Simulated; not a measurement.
# Pb8B8, r2SCAN: a self-consistent calculation at fixed positions

Program: an electronic-structure code (development build), plane waves with its own PAW datasets. The cell is a known structure type with other elements put in, at an estimated volume. It was generated, and needn't be a real material.

## Input

Lengths are in Å, energies in eV and positions fractional. Keys for the starting density, mixing and convergence are left out.

```yaml
crystal:
  lattice:
    - [8.539825, 0.0, 0.0]
    - [0.0, 8.539825, 0.0]
    - [0.0, 0.0, 5.753034]
  atoms:
    - { symbol: Pb, position: [0.0, 0.2756, 0.205] }
    - { symbol: Pb, position: [0.2244, 0.5, 0.705] }
    - { symbol: Pb, position: [0.0, 0.7244, 0.205] }
    - { symbol: Pb, position: [0.7756, 0.5, 0.705] }
    - { symbol: Pb, position: [0.5, 0.2244, 0.295] }
    - { symbol: Pb, position: [0.7244, 0.0, 0.795] }
    - { symbol: Pb, position: [0.5, 0.7756, 0.295] }
    - { symbol: Pb, position: [0.2756, 0.0, 0.795] }
    - { symbol: B, position: [0.0, 0.1043, 0.3873] }
    - { symbol: B, position: [0.3957, 0.5, 0.8873] }
    - { symbol: B, position: [0.0, 0.8957, 0.3873] }
    - { symbol: B, position: [0.6043, 0.5, 0.8873] }
    - { symbol: B, position: [0.5, 0.3957, 0.1127] }
    - { symbol: B, position: [0.8957, 0.0, 0.6127] }
    - { symbol: B, position: [0.5, 0.6043, 0.1127] }
    - { symbol: B, position: [0.1043, 0.0, 0.6127] }
kpoints:
  mp_grid: { grid: [2, 2, 3], shift: [0.5, 0.5, 0.5] }
magnetization:
  spin_polarized: false
scf:
  occupations: { method: fermi_dirac, width: 0.0297 }
  lower_state_search: "off"
hamiltonian:
  pseudopotentials: { kind: paw }
  xc: r2scan
basis:
  ecutwfc: 500
```

## Result

- Free energy: -96585.9180 eV per cell, -6036.6199 eV per atom (its zero depends on the PAW datasets)
- Energy extrapolated to zero smearing: -96585.9172 eV per cell
- Valence electrons: 136
- k-points at the start of the run: 2
- Spin: not polarised

Electrons near each atom are the smooth valence density's integral over a sphere (radii in Å: Pb 1.40, B 1.15). The spheres may overlap, only waves up to 11 Å⁻¹ are summed, and the values aren't ionic charges.

| Atom | Electrons |
|---|---|
| Pb 1 | 12.33 |
| Pb 2 | 12.33 |
| Pb 3 | 12.33 |
| Pb 4 | 12.33 |
| Pb 5 | 12.33 |
| Pb 6 | 12.33 |
| Pb 7 | 12.33 |
| Pb 8 | 12.33 |
| B 9 | 3.51 |
| B 10 | 3.51 |
| B 11 | 3.51 |
| B 12 | 3.51 |
| B 13 | 3.51 |
| B 14 | 3.51 |
| B 15 | 3.51 |
| B 16 | 3.51 |

Long-wave Fourier components of the smooth valence density, as its integral over the cell times exp(-iG·r), in electrons:

| h k l | d, Å | Re | Im |
|---|---|---|---|
| 1 1 0 | 6.039 | 0.76 | 0.00 |
| 1 -1 0 | 6.039 | 0.76 | 0.00 |
| 0 1 1 | 4.771 | -2.45 | 0.00 |
| 0 1 -1 | 4.771 | -2.45 | 0.00 |
| 1 0 1 | 4.771 | -2.45 | 0.00 |
| 1 0 -1 | 4.771 | -2.45 | 0.00 |
| 0 2 0 | 4.270 | 13.0 | 0.00 |
| 2 0 0 | 4.270 | 13.0 | 0.00 |
| 0 2 1 | 3.429 | 0.00 | 66.3 |
| 0 2 -1 | 3.429 | 0.00 | -66.3 |
| 2 0 1 | 3.429 | 0.00 | -66.3 |
| 2 0 -1 | 3.429 | 0.00 | 66.3 |
| 1 2 1 | 3.182 | -14.6 | 0.00 |
| 1 2 -1 | 3.182 | -14.6 | 0.00 |

This state isn't known to be the ground state.
